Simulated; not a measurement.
# Si2S2Zr2, r2SCAN: a self-consistent calculation at fixed positions

Program: an electronic-structure code (development build), plane waves with its own PAW datasets. The cell is a slab in vacuum. It was generated, and needn't be a real material.

## Input

Lengths are in Å, energies in eV and positions fractional. Keys for the starting density, mixing and convergence are left out.

```yaml
crystal:
  lattice:
    - [3.688627, 0.0, 0.0]
    - [-0.003901, -3.510225, 0.0]
    - [0.0, 0.0, 22.93977648]
  atoms:
    - { symbol: Si, position: [0.94152, 0.020196, 0.51962669] }
    - { symbol: Si, position: [0.443828, 0.475166, 0.50506049] }
    - { symbol: S, position: [0.609179, 0.000682, 0.37053543] }
    - { symbol: S, position: [0.809126, 0.520484, 0.62946457] }
    - { symbol: Zr, position: [0.415063, 0.924415, 0.59156352] }
    - { symbol: Zr, position: [0.963095, 0.503042, 0.39618203] }
kpoints:
  mp_grid: { grid: [5, 5, 1], shift: [0.5, 0.0, 0.0] }
magnetization:
  spin_polarized: false
scf:
  occupations: { method: fermi_dirac }
  lower_state_search: "off"
hamiltonian:
  pseudopotentials: { kind: paw }
  xc: r2scan
efield:
  axis: 3
  dipole_correction: true
basis:
  ecutwfc: 500
```

## Result

- Free energy: -11482.9465 eV per cell, -1913.8244 eV per atom (its zero depends on the PAW datasets)
- Energy extrapolated to zero smearing: -11482.9213 eV per cell
- Valence electrons: 44
- k-points at the start of the run: 13
- Spin: not polarised

Electrons near each atom are the smooth valence density's integral over a sphere (radii in Å: Si 1.40, S 1.32, Zr 1.40). The spheres may overlap, only waves up to 11 Å⁻¹ are summed, and the values aren't ionic charges.

| Atom | Electrons |
|---|---|
| Si 1 | 3.65 |
| Si 2 | 3.56 |
| S 3 | 5.71 |
| S 4 | 5.57 |
| Zr 5 | 10.52 |
| Zr 6 | 10.21 |

Long-wave Fourier components of the smooth valence density, as its integral over the cell times exp(-iG·r), in electrons:

| h k l | d, Å | Re | Im |
|---|---|---|---|
| 0 0 1 | 22.940 | -35.2 | -0.12 |
| 0 0 2 | 11.470 | 14.2 | -0.57 |
| 0 0 3 | 7.647 | 7.19 | 2.17 |
| 0 0 4 | 5.735 | -18.7 | -3.99 |
| 0 0 5 | 4.588 | 17.6 | 5.02 |
| 0 0 6 | 3.823 | -8.36 | -4.61 |
| 1 0 0 | 3.689 | -0.82 | 3.74 |
| 1 0 1 | 3.642 | 2.97 | -6.64 |
| 1 0 -1 | 3.642 | -1.44 | 2.40 |
| 1 0 2 | 3.511 | -4.39 | 6.49 |
| 1 0 -2 | 3.511 | 3.06 | -9.32 |
| 0 1 0 | 3.510 | -0.62 | 3.36 |
| 0 1 1 | 3.470 | -1.72 | 0.06 |
| 0 1 -1 | 3.470 | 2.19 | -5.38 |

This state isn't known to be the ground state.
